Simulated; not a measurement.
# Gd2Se2Te3, PBE +U: a self-consistent calculation at fixed positions

Program: an electronic-structure code (development build), plane waves with its own PAW datasets. The cell is a crystal's, with a point defect. It was generated, and needn't be a real material.

## Input

Lengths are in Å, energies in eV and positions fractional. Keys for the starting density, mixing and convergence are left out.

```yaml
crystal:
  lattice:
    - [4.372442, -0.042786, 0.012197]
    - [2.311878, -12.737877, 0.215502]
    - [-0.012226, 0.071469, -4.214697]
  atoms:
    - { symbol: Gd, position: [0.140743, 0.66277, 0.752095], spin: 7.0 }
    - { symbol: Gd, position: [0.828697, 0.352204, 0.198103], spin: 7.0 }
    - { symbol: Se, position: [0.356676, 0.398412, 0.72772] }
    - { symbol: Se, position: [0.786475, 0.62571, 0.272193] }
    - { symbol: Te, position: [0.966982, 0.163813, 0.739623] }
    - { symbol: Te, position: [0.075415, 0.866887, 0.241557] }
    - { symbol: Te, position: [0.519203, 0.815812, 0.805781] }
kpoints:
  mp_grid: { grid: [4, 2, 4], shift: [0.5, 0.5, 0.0] }
magnetization:
  spin_polarized: true
scf:
  occupations: { method: fermi_dirac }
  lower_state_search: "off"
hamiltonian:
  pseudopotentials: { kind: paw }
  xc: pbe
  hubbard:
    projectors: all-electron-ortho-atomic
    sites: [{ species: Gd, l: f, u_eff: 3.92 }]
total_charge: -1
basis:
  ecutwfc: 420
```

## Result

- Free energy: -50539.1714 eV per cell, -7219.8816 eV per atom (its zero depends on the PAW datasets)
- Energy extrapolated to zero smearing: -50539.1199 eV per cell
- Valence electrons: 117
- k-points at the start of the run: 16
- Spin: collinear
- Total spin moment of the cell: about 14.0 μB

Electrons near each atom are the smooth valence density's integral over a sphere (radii in Å: Gd 1.40, Se 1.40, Te 1.40). The spheres may overlap, only waves up to 11 Å⁻¹ are summed, and the values aren't ionic charges. The spin moments are the program's own, from other spheres that don't overlap.

| Atom | Electrons | Spin moment, μB |
|---|---|---|
| Gd 1 | 15.85 | 6.96 |
| Gd 2 | 15.61 | 7.02 |
| Se 3 | 15.07 | -0.05 |
| Se 4 | 15.20 | -0.04 |
| Te 5 | 14.11 | -0.10 |
| Te 6 | 14.16 | -0.01 |
| Te 7 | 14.31 | -0.02 |

Long-wave Fourier components of the smooth valence density, as its integral over the cell times exp(-iG·r), in electrons:

| h k l | d, Å | Re | Im |
|---|---|---|---|
| 0 1 0 | 12.709 | -18.3 | 15.0 |
| 0 2 0 | 6.355 | -24.8 | 12.0 |
| 1 1 0 | 4.323 | 12.5 | -8.18 |
| 1 0 0 | 4.295 | 20.2 | 2.37 |
| 0 3 0 | 4.236 | 6.17 | -4.33 |
| 0 0 1 | 4.213 | 4.66 | 12.2 |
| 0 1 -1 | 4.039 | -2.84 | -0.50 |
| 0 1 1 | 3.960 | 6.40 | 3.27 |
| 1 2 0 | 3.916 | 2.48 | -23.2 |
| 1 -1 0 | 3.854 | -2.54 | -0.38 |
| 0 2 -1 | 3.567 | -14.3 | 17.0 |
| 0 2 1 | 3.459 | 6.27 | -2.03 |
| 1 3 0 | 3.347 | -5.45 | 21.8 |
| 1 -2 0 | 3.283 | -14.2 | 15.1 |

This state isn't known to be the ground state.
